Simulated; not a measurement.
# H8N2Br2, PBE: a self-consistent calculation at fixed positions

Program: an electronic-structure code (development build), plane waves with its own PAW datasets. The cell is a crystal's, with a point defect. It was generated, and needn't be a real material.

## Input

Lengths are in Å, energies in eV and positions fractional. Keys for the starting density, mixing and convergence are left out.

```yaml
crystal:
  lattice:
    - [5.80902, -0.127922, 0.053701]
    - [-0.127922, 5.841825, -0.017101]
    - [0.038124, -0.01214, 4.200503]
  atoms:
    - { symbol: H, position: [0.997613, 0.998576, 0.023886] }
    - { symbol: "N", position: [0.497459, 0.48404, 0.008271] }
    - { symbol: Br, position: [0.990459, 0.483188, 0.473863] }
    - { symbol: Br, position: [0.487059, 0.006157, 0.505933] }
    - { symbol: H, position: [0.00479, 0.15805, 0.142317] }
    - { symbol: H, position: [0.351264, 0.509606, 0.128431] }
    - { symbol: "N", position: [0.982656, 0.855343, 0.154839] }
    - { symbol: H, position: [0.665888, 0.512581, 0.151971] }
    - { symbol: H, position: [0.490874, 0.340561, 0.82356] }
    - { symbol: H, position: [0.855302, 0.005388, 0.834609] }
    - { symbol: H, position: [0.506414, 0.64007, 0.858423] }
    - { symbol: H, position: [0.140963, 0.993256, 0.860566] }
kpoints:
  mp_grid: { grid: [3, 3, 4], shift: [0.0, 0.5, 0.0] }
magnetization:
  spin_polarized: false
scf:
  occupations: { method: fermi_dirac }
  lower_state_search: "off"
hamiltonian:
  pseudopotentials: { kind: paw }
  xc: pbe
basis:
  ecutwfc: 420
```

## Result

- Free energy: -6455.5341 eV per cell, -537.9612 eV per atom (its zero depends on the PAW datasets)
- Energy extrapolated to zero smearing: -6455.5318 eV per cell
- Valence electrons: 32
- k-points at the start of the run: 19
- Spin: not polarised

Electrons near each atom are the smooth valence density's integral over a sphere (radii in Å: H 0.66, N 1.02, Br 1.40). The spheres may overlap, only waves up to 11 Å⁻¹ are summed, and the values aren't ionic charges.

| Atom | Electrons |
|---|---|
| H 1 | 1.11 |
| N 2 | 5.41 |
| Br 3 | 5.94 |
| Br 4 | 5.95 |
| H 5 | 0.51 |
| H 6 | 0.98 |
| N 7 | 4.62 |
| H 8 | 0.70 |
| H 9 | 0.74 |
| H 10 | 0.48 |
| H 11 | 0.79 |
| H 12 | 0.50 |

Long-wave Fourier components of the smooth valence density, as its integral over the cell times exp(-iG·r), in electrons:

| h k l | d, Å | Re | Im |
|---|---|---|---|
| 0 1 0 | 5.838 | -1.14 | 1.71 |
| 1 0 0 | 5.804 | 0.19 | 0.34 |
| 1 -1 0 | 4.209 | 1.57 | -3.04 |
| 0 0 1 | 4.200 | 1.11 | -3.56 |
| 1 1 0 | 4.029 | 1.01 | 2.40 |
| 1 0 1 | 3.432 | -0.83 | -3.80 |
| 0 1 -1 | 3.418 | -4.02 | 1.66 |
| 0 1 1 | 3.401 | -0.11 | 1.62 |
| 1 0 -1 | 3.374 | -1.56 | 4.07 |
| 1 -1 1 | 2.998 | 10.7 | -2.55 |
| 1 -1 -1 | 2.948 | 13.4 | 0.37 |
| 1 1 1 | 2.921 | 13.0 | 1.19 |
| 0 2 0 | 2.919 | 10.0 | 3.59 |
| 2 0 0 | 2.902 | 13.2 | 1.60 |

This state isn't known to be the ground state.
